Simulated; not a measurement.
# Zn2Te2N4H7, BLYP: a self-consistent calculation at fixed positions

Program: an electronic-structure code (development build), plane waves with its own PAW datasets. The cell is a crystal's, with a point defect. It was generated, and needn't be a real material.

## Input

Lengths are in Å, energies in eV and positions fractional. Keys for the starting density, mixing and convergence are left out.

```yaml
crystal:
  lattice:
    - [4.207988, -0.00824, -0.001068]
    - [-0.013476, 6.82914, -0.03373]
    - [-1.131399, -0.033027, 7.03544]
  atoms:
    - { symbol: Zn, position: [0.760071, 0.957896, 0.555955] }
    - { symbol: Zn, position: [0.225229, 0.458202, 0.451059] }
    - { symbol: Te, position: [0.777581, 0.31903, 0.62624] }
    - { symbol: Te, position: [0.207958, 0.829932, 0.371812] }
    - { symbol: "N", position: [0.83506, 0.83905, 0.815098] }
    - { symbol: "N", position: [0.171764, 0.336604, 0.185591] }
    - { symbol: H, position: [0.802541, 0.700327, 0.805828] }
    - { symbol: H, position: [0.194979, 0.186928, 0.197457] }
    - { symbol: H, position: [0.043624, 0.871891, 0.874131] }
    - { symbol: H, position: [0.939623, 0.36577, 0.120326] }
    - { symbol: "N", position: [0.610146, 0.908242, 0.937847] }
    - { symbol: "N", position: [0.394449, 0.404871, 0.072865] }
    - { symbol: H, position: [0.392354, 0.544452, 0.076089] }
    - { symbol: H, position: [0.749999, 0.879108, 0.05447] }
    - { symbol: H, position: [0.244248, 0.384203, 0.941581] }
kpoints:
  mp_grid: { grid: [4, 3, 3], shift: [0.0, 0.5, 0.0] }
magnetization:
  spin_polarized: false
scf:
  occupations: { method: gaussian, width: 0.0211 }
  lower_state_search: "off"
hamiltonian:
  pseudopotentials: { kind: paw }
  xc: blyp
total_charge: 2
basis:
  ecutwfc: 420
```

## Result

- Free energy: -22311.1362 eV per cell, -1487.4091 eV per atom (its zero depends on the PAW datasets)
- Energy extrapolated to zero smearing: -22311.1345 eV per cell
- Valence electrons: 81
- k-points at the start of the run: 19
- Spin: not polarised

Electrons near each atom are the smooth valence density's integral over a sphere (radii in Å: Zn 1.40, Te 1.40, N 1.02, H 0.66). The spheres may overlap, only waves up to 11 Å⁻¹ are summed, and the values aren't ionic charges.

| Atom | Electrons |
|---|---|
| Zn 1 | 11.39 |
| Zn 2 | 11.31 |
| Te 3 | 14.01 |
| Te 4 | 14.02 |
| N 5 | 5.58 |
| N 6 | 5.51 |
| H 7 | 1.06 |
| H 8 | 0.93 |
| H 9 | 1.12 |
| H 10 | 0.92 |
| N 11 | 4.99 |
| N 12 | 5.51 |
| H 13 | 1.10 |
| H 14 | 1.09 |
| H 15 | 0.92 |

Long-wave Fourier components of the smooth valence density, as its integral over the cell times exp(-iG·r), in electrons:

| h k l | d, Å | Re | Im |
|---|---|---|---|
| 0 0 1 | 7.035 | -24.3 | -0.35 |
| 0 1 0 | 6.829 | 0.23 | -0.37 |
| 0 1 -1 | 4.925 | -4.97 | -4.99 |
| 0 1 1 | 4.876 | 3.31 | 5.94 |
| 1 0 0 | 4.154 | 5.99 | -0.12 |
| 1 0 -1 | 3.856 | 21.6 | -0.04 |
| 1 -1 0 | 3.558 | -3.85 | 15.3 |
| 1 1 0 | 3.541 | 4.62 | 16.7 |
| 0 0 2 | 3.517 | 14.1 | -1.48 |
| 0 2 0 | 3.414 | 2.33 | 40.4 |
| 1 1 -1 | 3.358 | -11.9 | -3.89 |
| 1 -1 -1 | 3.357 | 14.8 | -2.94 |
| 1 0 1 | 3.351 | -36.3 | -0.72 |
| 0 1 -2 | 3.140 | 21.9 | -6.11 |

This state isn't known to be the ground state.
